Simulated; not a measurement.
# P2Ag2Ir, r2SCAN: a self-consistent calculation at fixed positions

Program: an electronic-structure code (development build), plane waves with its own PAW datasets. The cell is a known structure type with other elements put in, then strained and with its atoms displaced. It was generated, and needn't be a real material.

## Input

Lengths are in Å, energies in eV and positions fractional. Keys for the starting density, mixing and convergence are left out.

```yaml
crystal:
  lattice:
    - [-0.006745, 4.284451, 0.075344]
    - [4.236401, -0.006745, 0.044526]
    - [2.062865, 2.050925, -4.878887]
  atoms:
    - { symbol: P, position: [0.354594, 0.374292, 0.280444] }
    - { symbol: P, position: [0.61536, 0.572876, 0.763582] }
    - { symbol: Ag, position: [0.851768, 0.19272, 0.472919] }
    - { symbol: Ag, position: [0.220101, 0.808351, 0.443487] }
    - { symbol: Ir, position: [0.940244, 0.007678, 0.041891] }
kpoints:
  mp_grid: { grid: [5, 5, 4], shift: [0.0, 0.5, 0.0] }
magnetization:
  spin_polarized: false
scf:
  occupations: { method: fermi_dirac, width: 0.0131 }
  lower_state_search: "off"
hamiltonian:
  pseudopotentials: { kind: paw }
  xc: r2scan
basis:
  ecutwfc: 500
```

## Result

- Free energy: -28667.5293 eV per cell, -5733.5059 eV per atom (its zero depends on the PAW datasets)
- Energy extrapolated to zero smearing: -28667.5277 eV per cell
- Valence electrons: 65
- k-points at the start of the run: 51
- Spin: not polarised

Electrons near each atom are the smooth valence density's integral over a sphere (radii in Å: P 1.39, Ag 1.40, Ir 1.40). The spheres may overlap, only waves up to 11 Å⁻¹ are summed, and the values aren't ionic charges.

| Atom | Electrons |
|---|---|
| P 1 | 5.23 |
| P 2 | 4.30 |
| Ag 3 | 18.71 |
| Ag 4 | 18.64 |
| Ir 5 | 15.58 |

Long-wave Fourier components of the smooth valence density, as its integral over the cell times exp(-iG·r), in electrons:

| h k l | d, Å | Re | Im |
|---|---|---|---|
| 0 0 1 | 4.936 | -17.9 | -11.9 |
| 1 0 0 | 3.981 | 19.5 | 1.52 |
| 0 1 0 | 3.923 | 18.5 | -1.36 |
| 1 0 1 | 3.879 | -5.71 | 1.01 |
| 0 1 1 | 3.863 | 1.18 | -5.88 |
| 1 -1 0 | 3.017 | -5.00 | 7.92 |
| 1 1 1 | 3.006 | -11.6 | 0.21 |
| 1 0 -1 | 2.655 | 2.43 | 9.14 |
| 0 1 -1 | 2.626 | 0.26 | 4.96 |
| 1 1 0 | 2.614 | 30.2 | -2.31 |
| 1 -1 -1 | 2.586 | 21.1 | -2.66 |
| 0 1 2 | 2.572 | 12.4 | -2.85 |
| 1 0 2 | 2.566 | 22.0 | 2.08 |
| 1 -1 1 | 2.563 | 22.7 | 1.83 |

This state isn't known to be the ground state.
